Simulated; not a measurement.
# Ru3B2Ce, PBE0: a self-consistent calculation at fixed positions

Program: an electronic-structure code (development build), plane waves with its own PAW datasets. The cell is strained, with displaced atoms. It was generated, and needn't be a real material.

## Input

Lengths are in Å, energies in eV and positions fractional. Keys for the starting density, mixing and convergence are left out.

```yaml
crystal:
  lattice:
    - [5.46154125, -0.00929518, -0.00772329]
    - [-2.73882048, 4.71497852, 0.01000825]
    - [-0.00417955, 0.00384089, 2.95681506]
  atoms:
    - { symbol: Ru, position: [0.5186548, 0.00872433, 0.4846175] }
    - { symbol: Ru, position: [0.51893028, 0.49676405, 0.52294916] }
    - { symbol: Ru, position: [0.98447552, 0.49882707, 0.50397927] }
    - { symbol: B, position: [0.32879691, 0.68636707, 0.97199708] }
    - { symbol: B, position: [0.68205724, 0.33357728, 0.00115635] }
    - { symbol: Ce, position: [0.03020163, 0.02623203, 0.05469412] }
kpoints:
  mp_grid: { grid: [2, 2, 4], shift: [0, 0, 0] }
magnetization:
  spin_polarized: false
scf:
  occupations: { method: fermi_dirac }
hamiltonian:
  pseudopotentials: { kind: paw }
  xc: pbe0
basis:
  ecutwfc: 420
```

## Result

The hybrid ran on the mesh above. Its free energy and density were then corrected to a 4×4×6 mesh, by adding the change that a PBE run showed between the two meshes.

- Free energy: -24532.0065 eV per cell, -4088.6678 eV per atom (its zero depends on the PAW datasets)
- Valence electrons: 66
- k-points at the start of the run: 12
- Spin: not polarised

Electrons near each atom are the smooth valence density's integral over a sphere (radii in Å: Ru 1.40, B 1.15, Ce 1.40). The spheres may overlap, only waves up to 11 Å⁻¹ are summed, and the values aren't ionic charges.

| Atom | Electrons |
|---|---|
| Ru 1 | 15.79 |
| Ru 2 | 15.64 |
| Ru 3 | 15.83 |
| B 4 | 3.12 |
| B 5 | 3.53 |
| Ce 6 | 9.44 |

Long-wave Fourier components of the smooth valence density, as its integral over the cell times exp(-iG·r), in electrons:

| h k l | d, Å | Re | Im |
|---|---|---|---|
| 1 -1 0 | 4.732 | -7.77 | -2.45 |
| 1 0 0 | 4.718 | -7.07 | 2.90 |
| 0 1 0 | 4.710 | -7.17 | -2.27 |
| 0 0 1 | 2.957 | -21.7 | -0.55 |
| 2 -1 0 | 2.731 | -2.82 | -1.75 |
| 1 -2 0 | 2.726 | -2.99 | 2.96 |
| 1 1 0 | 2.718 | -3.09 | -1.80 |
| 1 -1 -1 | 2.512 | 9.67 | 0.62 |
| 0 1 1 | 2.507 | 9.51 | -3.01 |
| 1 0 -1 | 2.507 | 9.79 | -1.85 |
| 1 0 1 | 2.504 | 9.59 | -4.37 |
| 1 -1 1 | 2.503 | 9.74 | 1.77 |
| 0 1 -1 | 2.501 | 10.2 | 3.43 |
| 2 -2 0 | 2.366 | 23.8 | -1.77 |

This state isn't known to be the ground state.
